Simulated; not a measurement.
# Pt3Lu, a composed functional: a self-consistent calculation at fixed positions

Program: an electronic-structure code (development build), plane waves with its own PAW datasets. The cell is a known structure type with other elements put in, at an estimated volume, with no exact symmetry. It was generated, and needn't be a real material.

## Input

Lengths are in Å, energies in eV and positions fractional. Keys for the starting density, mixing and convergence are left out.

```yaml
crystal:
  lattice:
    - [4.02200609, -0.02929661, -0.05963524]
    - [-0.02929661, 4.15203956, 0.17226132]
    - [-0.05963524, 0.17226132, 4.08456138]
  atoms:
    - { symbol: Pt, position: [0.006198, 0.461358, 0.478182] }
    - { symbol: Pt, position: [0.528488, 0.038949, 0.457216] }
    - { symbol: Pt, position: [0.518476, 0.518293, 0.998126] }
    - { symbol: Lu, position: [0.99507, 0.001653, 0.940486] }
kpoints:
  mp_grid: { grid: [5, 4, 5], shift: [0.0, 0.0, 0.0] }
magnetization:
  spin_polarized: false
scf:
  occupations: { method: tetrahedron }
  lower_state_search: "off"
hamiltonian:
  pseudopotentials: { kind: paw }
  xc:
    exchange: { pbe: { weight: 1.0, kappa: 1.073, mu: 0.216 } }
    correlation: pbe
basis:
  ecutwfc: 420
```

## Result

- Free energy: -52309.3679 eV per cell, -13077.3420 eV per atom (its zero depends on the PAW datasets)
- Valence electrons: 79
- k-points at the start of the run: 51
- Spin: not polarised

Electrons near each atom are the smooth valence density's integral over a sphere (radii in Å: Pt 1.40, Lu 1.40). The spheres may overlap, only waves up to 11 Å⁻¹ are summed, and the values aren't ionic charges.

| Atom | Electrons |
|---|---|
| Pt 1 | 17.11 |
| Pt 2 | 17.12 |
| Pt 3 | 17.05 |
| Lu 4 | 23.20 |

Long-wave Fourier components of the smooth valence density, as its integral over the cell times exp(-iG·r), in electrons:

| h k l | d, Å | Re | Im |
|---|---|---|---|
| 0 1 0 | 4.141 | 6.49 | -5.24 |
| 0 0 1 | 4.073 | 5.65 | 2.04 |
| 1 0 0 | 4.021 | 6.70 | 4.07 |
| 0 1 1 | 3.033 | 4.50 | 11.1 |
| 1 0 -1 | 2.903 | 4.57 | -7.06 |
| 1 -1 0 | 2.903 | 6.77 | 2.98 |
| 1 1 0 | 2.867 | 7.18 | 0.12 |
| 1 0 1 | 2.821 | 5.06 | 7.53 |
| 0 1 -1 | 2.790 | 6.42 | 1.17 |
| 1 -1 -1 | 2.457 | 39.4 | -10.3 |
| 1 1 1 | 2.386 | 37.9 | 5.34 |
| 1 1 -1 | 2.304 | 35.2 | -11.4 |
| 1 -1 1 | 2.280 | 35.9 | 7.20 |
| 0 2 0 | 2.070 | 31.5 | -1.85 |

This state isn't known to be the ground state.
